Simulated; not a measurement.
# Cd2Se2, r2SCAN: a self-consistent calculation at fixed positions

Program: an electronic-structure code (development build), plane waves with its own PAW datasets. The cell matches entry 9011664 of the Crystallography Open Database, at 1.030 times its volume per atom.

## Input

Lengths are in Å, energies in eV and positions fractional. Keys for the starting density, mixing and convergence are left out.

```yaml
crystal:
  lattice:
    - [2.170557, 3.759515, 0.0]
    - [-2.170557, 3.759515, 0.0]
    - [0.0, 0.0, 7.084746]
  atoms:
    - { symbol: Cd, position: [0.66667, 0.66666, 0.0] }
    - { symbol: Cd, position: [0.33334, 0.33333, 0.5] }
    - { symbol: Se, position: [0.66667, 0.66666, 0.375] }
    - { symbol: Se, position: [0.33334, 0.33333, 0.875] }
kpoints:
  mp_grid: { grid: [5, 5, 3], shift: [0.0, 0.0, 0.5] }
magnetization:
  spin_polarized: false
scf:
  occupations: { method: fermi_dirac }
  lower_state_search: "off"
hamiltonian:
  pseudopotentials: { kind: paw }
  xc: r2scan
basis:
  ecutwfc: 500
```

## Result

- Free energy: -27495.6669 eV per cell, -6873.9167 eV per atom (its zero depends on the PAW datasets)
- Energy extrapolated to zero smearing: -27495.6669 eV per cell
- Valence electrons: 72
- k-points at the start of the run: 10
- Spin: not polarised

Electrons near each atom are the smooth valence density's integral over a sphere (radii in Å: Cd 1.40, Se 1.40). The spheres may overlap, only waves up to 11 Å⁻¹ are summed, and the values aren't ionic charges.

| Atom | Electrons |
|---|---|
| Cd 1 | 18.70 |
| Cd 2 | 18.70 |
| Se 3 | 15.11 |
| Se 4 | 15.11 |

Long-wave Fourier components of the smooth valence density, as its integral over the cell times exp(-iG·r), in electrons:

| h k l | d, Å | Re | Im |
|---|---|---|---|
| 0 1 0 | 3.760 | -27.6 | 0.00 |
| 1 0 0 | 3.760 | -27.6 | 0.00 |
| 1 1 0 | 3.760 | -27.6 | 0.00 |
| 0 0 2 | 3.542 | 29.6 | 24.1 |
| 0 1 1 | 3.321 | 14.2 | 10.5 |
| 0 1 -1 | 3.321 | -14.2 | 10.5 |
| 1 0 1 | 3.321 | 14.2 | 10.5 |
| 1 0 -1 | 3.321 | -14.2 | 10.5 |
| 1 1 1 | 3.321 | -14.2 | -10.5 |
| 1 1 -1 | 3.321 | 14.2 | -10.5 |
| 0 1 2 | 2.578 | -12.0 | -9.75 |
| 0 1 -2 | 2.578 | -12.0 | 9.75 |
| 1 0 2 | 2.578 | -12.0 | -9.75 |
| 1 0 -2 | 2.578 | -12.0 | 9.75 |

This state isn't known to be the ground state.
